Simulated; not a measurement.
# Pb2Cr2F6, PBE +U: a self-consistent calculation at fixed positions

Program: an electronic-structure code (development build), plane waves with its own PAW datasets. The cell is a known structure type with other elements put in, at an estimated volume. It was generated, and needn't be a real material.

## Input

Lengths are in Å, energies in eV and positions fractional. Keys for the starting density, mixing and convergence are left out.

```yaml
crystal:
  lattice:
    - [4.05236918, 4.05236918, 0.0]
    - [0.0, 4.05236918, 4.23984196]
    - [4.05236918, 0.0, 4.23984196]
  atoms:
    - { symbol: Pb, position: [0.0, 0.0, 0.0] }
    - { symbol: Pb, position: [0.5, 0.5, 0.5] }
    - { symbol: Cr, position: [0.23375, 0.26625, 0.26625] }
    - { symbol: Cr, position: [0.73375, 0.76625, 0.76625] }
    - { symbol: F, position: [0.452, 0.048, 0.048] }
    - { symbol: F, position: [0.952, 0.548, 0.548] }
    - { symbol: F, position: [0.452, 0.548, 0.048] }
    - { symbol: F, position: [0.952, 0.048, 0.548] }
    - { symbol: F, position: [0.452, 0.048, 0.548] }
    - { symbol: F, position: [0.952, 0.548, 0.048] }
kpoints:
  mp_grid: { grid: [4, 4, 4], shift: [0.0, 0.5, 0.5] }
magnetization:
  spin_polarized: true
scf:
  occupations: { method: fermi_dirac, width: 0.0342 }
hamiltonian:
  pseudopotentials: { kind: paw }
  xc: pbe
  hubbard:
    projectors: all-electron-atomic
    sites: [{ species: Cr, l: d, u_eff: 1.64 }]
basis:
  ecutwfc: 420
```

## Result

- Free energy: -35416.2616 eV per cell, -3541.6262 eV per atom (its zero depends on the PAW datasets)
- Energy extrapolated to zero smearing: -35416.2546 eV per cell
- Valence electrons: 98
- k-points at the start of the run: 11
- Spin: collinear
- Total spin moment of the cell: about 8.2 μB

Electrons near each atom are the smooth valence density's integral over a sphere (radii in Å: Pb 1.40, Cr 1.40, F 0.96). The spheres may overlap, only waves up to 11 Å⁻¹ are summed, and the values aren't ionic charges. The spin moments are the program's own, from other spheres that don't overlap.

| Atom | Electrons | Spin moment, μB |
|---|---|---|
| Pb 1 | 11.81 | 0.00 |
| Pb 2 | 11.81 | 0.00 |
| Cr 3 | 13.71 | 2.97 |
| Cr 4 | 13.71 | 2.97 |
| F 5 | 6.74 | 0.03 |
| F 6 | 6.74 | 0.03 |
| F 7 | 6.73 | 0.03 |
| F 8 | 6.73 | 0.03 |
| F 9 | 6.73 | 0.03 |
| F 10 | 6.73 | 0.03 |

Long-wave Fourier components of the smooth valence density, as its integral over the cell times exp(-iG·r), in electrons:

| h k l | d, Å | Re | Im |
|---|---|---|---|
| 0 1 1 | 4.240 | -12.4 | 11.5 |
| 1 0 1 | 4.052 | -15.1 | 0.00 |
| 1 1 0 | 4.052 | -15.1 | 0.00 |
| 1 0 -1 | 2.929 | 23.7 | -2.35 |
| 1 1 2 | 2.929 | 23.7 | 2.35 |
| 1 2 1 | 2.929 | 23.7 | 2.35 |
| 1 -1 0 | 2.929 | 23.7 | -2.35 |
| 0 1 -1 | 2.865 | 21.8 | 0.00 |
| 2 1 1 | 2.865 | 21.8 | 0.00 |
| 0 0 2 | 2.374 | 18.8 | -12.8 |
| 0 2 0 | 2.374 | 18.8 | -12.8 |
| 2 0 0 | 2.374 | 18.8 | 12.8 |
| 2 2 2 | 2.374 | 18.8 | -12.8 |
| 0 2 2 | 2.120 | 31.7 | -29.5 |

This state isn't known to be the ground state.
